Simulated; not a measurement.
# PtZnF5Cl, Hartree-Fock: a self-consistent calculation at fixed positions

Program: an electronic-structure code (development build), plane waves with its own PAW datasets. The cell is a crystal's, with a point defect. It was generated, and needn't be a real material.

## Input

Lengths are in Å, energies in eV and positions fractional. Keys for the starting density, mixing and convergence are left out.

```yaml
crystal:
  lattice:
    - [5.535234, -0.053194, 0.042713]
    - [-2.813684, 4.678205, 0.019067]
    - [0.070035, -3.058095, 4.904282]
  atoms:
    - { symbol: Pt, position: [0.983936, 0.995308, 0.007699] }
    - { symbol: Zn, position: [0.49319, 0.980524, 0.492506] }
    - { symbol: F, position: [0.231012, 0.889436, 0.76557] }
    - { symbol: Cl, position: [0.896327, 0.13034, 0.751145] }
    - { symbol: F, position: [0.628987, 0.508607, 0.740542] }
    - { symbol: F, position: [0.762963, 0.130084, 0.258409] }
    - { symbol: F, position: [0.135152, 0.895167, 0.273515] }
    - { symbol: F, position: [0.362431, 0.484835, 0.25032] }
kpoints:
  mp_grid: { grid: [2, 3, 2], shift: [0, 0, 0] }
magnetization:
  spin_polarized: false
scf:
  occupations: { method: fermi_dirac, width: 0.0357 }
hamiltonian:
  pseudopotentials: { kind: paw }
  xc: hf
basis:
  ecutwfc: 420
```

## Result

The hybrid ran on the mesh above. Its free energy and density were then corrected to a 4×5×4 mesh, by adding the change that a PBE run showed between the two meshes.

- Free energy: -20733.6670 eV per cell, -2591.7084 eV per atom (its zero depends on the PAW datasets)
- Valence electrons: 72
- k-points at the start of the run: 8
- Spin: not polarised

Electrons near each atom are the smooth valence density's integral over a sphere (radii in Å: Pt 1.40, Zn 1.40, F 0.96, Cl 1.28). The spheres may overlap, only waves up to 11 Å⁻¹ are summed, and the values aren't ionic charges.

| Atom | Electrons |
|---|---|
| Pt 1 | 16.73 |
| Zn 2 | 11.03 |
| F 3 | 6.80 |
| Cl 4 | 6.51 |
| F 5 | 6.78 |
| F 6 | 6.82 |
| F 7 | 6.80 |
| F 8 | 6.79 |

Long-wave Fourier components of the smooth valence density, as its integral over the cell times exp(-iG·r), in electrons:

| h k l | d, Å | Re | Im |
|---|---|---|---|
| 0 0 1 | 4.930 | 3.09 | -2.23 |
| 1 -1 0 | 4.557 | 6.28 | -0.14 |
| 1 0 0 | 4.522 | 4.80 | -0.96 |
| 0 1 -1 | 4.414 | 5.73 | 1.25 |
| 1 -1 1 | 4.034 | 29.0 | 1.44 |
| 0 1 0 | 3.968 | 26.6 | 1.12 |
| 1 0 -1 | 3.936 | 25.8 | 1.73 |
| 1 0 1 | 2.942 | 14.8 | -0.03 |
| 1 -1 -1 | 2.922 | 10.5 | -0.17 |
| 0 1 -2 | 2.870 | 15.8 | -1.69 |
| 2 -1 0 | 2.767 | 3.59 | -0.65 |
| 1 -2 1 | 2.728 | 6.26 | 0.36 |
| 1 1 -1 | 2.682 | 2.03 | 4.49 |
| 1 -1 2 | 2.523 | 0.78 | 1.10 |

This state isn't known to be the ground state.
